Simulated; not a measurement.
# Sn2Co2S8Cu4, PBE: a self-consistent calculation at fixed positions

Program: an electronic-structure code (development build), plane waves with its own PAW datasets. The cell is a slab in vacuum. It was generated, and needn't be a real material.

## Input

Lengths are in Å, energies in eV and positions fractional. Keys for the starting density, mixing and convergence are left out.

```yaml
crystal:
  lattice:
    - [5.419706, 0.0, 0.0]
    - [3.035759, -6.106913, 0.0]
    - [0.0, 0.0, 19.720423]
  atoms:
    - { symbol: Sn, position: [0.356378, 0.285723, 0.165971] }
    - { symbol: Sn, position: [0.153454, 0.676662, 0.410326] }
    - { symbol: Co, position: [0.970485, 0.054599, 0.045716] }
    - { symbol: Co, position: [0.751753, 0.491627, 0.286618] }
    - { symbol: S, position: [0.255843, 0.949418, 0.146552] }
    - { symbol: S, position: [0.02846, 0.377517, 0.389089] }
    - { symbol: S, position: [0.540768, 0.411586, 0.069977] }
    - { symbol: S, position: [0.351717, 0.779367, 0.322081] }
    - { symbol: S, position: [0.885676, 0.761485, 0.017952] }
    - { symbol: S, position: [0.646845, 0.161989, 0.260837] }
    - { symbol: S, position: [0.933361, 0.602513, 0.19323] }
    - { symbol: S, position: [0.717742, 0.009551, 0.438224] }
    - { symbol: Cu, position: [0.668185, 0.649614, 0.111741] }
    - { symbol: Cu, position: [0.425992, 0.07289, 0.349124] }
    - { symbol: Cu, position: [0.053664, 0.896578, 0.230411] }
    - { symbol: Cu, position: [0.844829, 0.289849, 0.472098] }
kpoints:
  mp_grid: { grid: [4, 3, 1], shift: [0.5, 0.0, 0.0] }
magnetization:
  spin_polarized: false
scf:
  occupations: { method: fermi_dirac }
  lower_state_search: "off"
hamiltonian:
  pseudopotentials: { kind: paw }
  xc: pbe
basis:
  ecutwfc: 420
```

## Result

- Free energy: -56016.0354 eV per cell, -3501.0022 eV per atom (its zero depends on the PAW datasets)
- Energy extrapolated to zero smearing: -56015.7196 eV per cell
- Valence electrons: 186
- k-points at the start of the run: 6
- Spin: not polarised

Electrons near each atom are the smooth valence density's integral over a sphere (radii in Å: Sn 1.40, Co 1.39, S 1.32, Cu 1.40). The spheres may overlap, only waves up to 11 Å⁻¹ are summed, and the values aren't ionic charges.

| Atom | Electrons |
|---|---|
| Sn 1 | 12.34 |
| Sn 2 | 12.32 |
| Co 3 | 16.14 |
| Co 4 | 16.38 |
| S 5 | 5.43 |
| S 6 | 5.45 |
| S 7 | 5.28 |
| S 8 | 5.52 |
| S 9 | 5.07 |
| S 10 | 5.45 |
| S 11 | 5.54 |
| S 12 | 5.30 |
| Cu 13 | 18.90 |
| Cu 14 | 18.71 |
| Cu 15 | 18.90 |
| Cu 16 | 18.38 |

Long-wave Fourier components of the smooth valence density, as its integral over the cell times exp(-iG·r), in electrons:

| h k l | d, Å | Re | Im |
|---|---|---|---|
| 0 0 1 | 19.720 | -1.34 | -120 |
| 0 0 2 | 9.860 | -5.82 | 0.04 |
| 0 0 3 | 6.574 | -0.84 | -34.0 |
| 0 1 0 | 6.107 | 8.13 | -3.01 |
| 0 1 1 | 5.834 | 10.2 | 14.9 |
| 0 1 -1 | 5.834 | -0.05 | 23.9 |
| 0 1 2 | 5.192 | 10.8 | -8.81 |
| 0 1 -2 | 5.192 | -10.8 | -18.9 |
| 1 1 0 | 5.049 | 16.0 | -17.5 |
| 0 0 4 | 4.930 | 0.05 | -3.45 |
| 1 1 1 | 4.891 | -6.12 | -1.32 |
| 1 1 -1 | 4.891 | 14.0 | 1.83 |
| 1 0 0 | 4.853 | 17.2 | 20.7 |
| 1 0 1 | 4.713 | 4.02 | 2.16 |

This state isn't known to be the ground state.
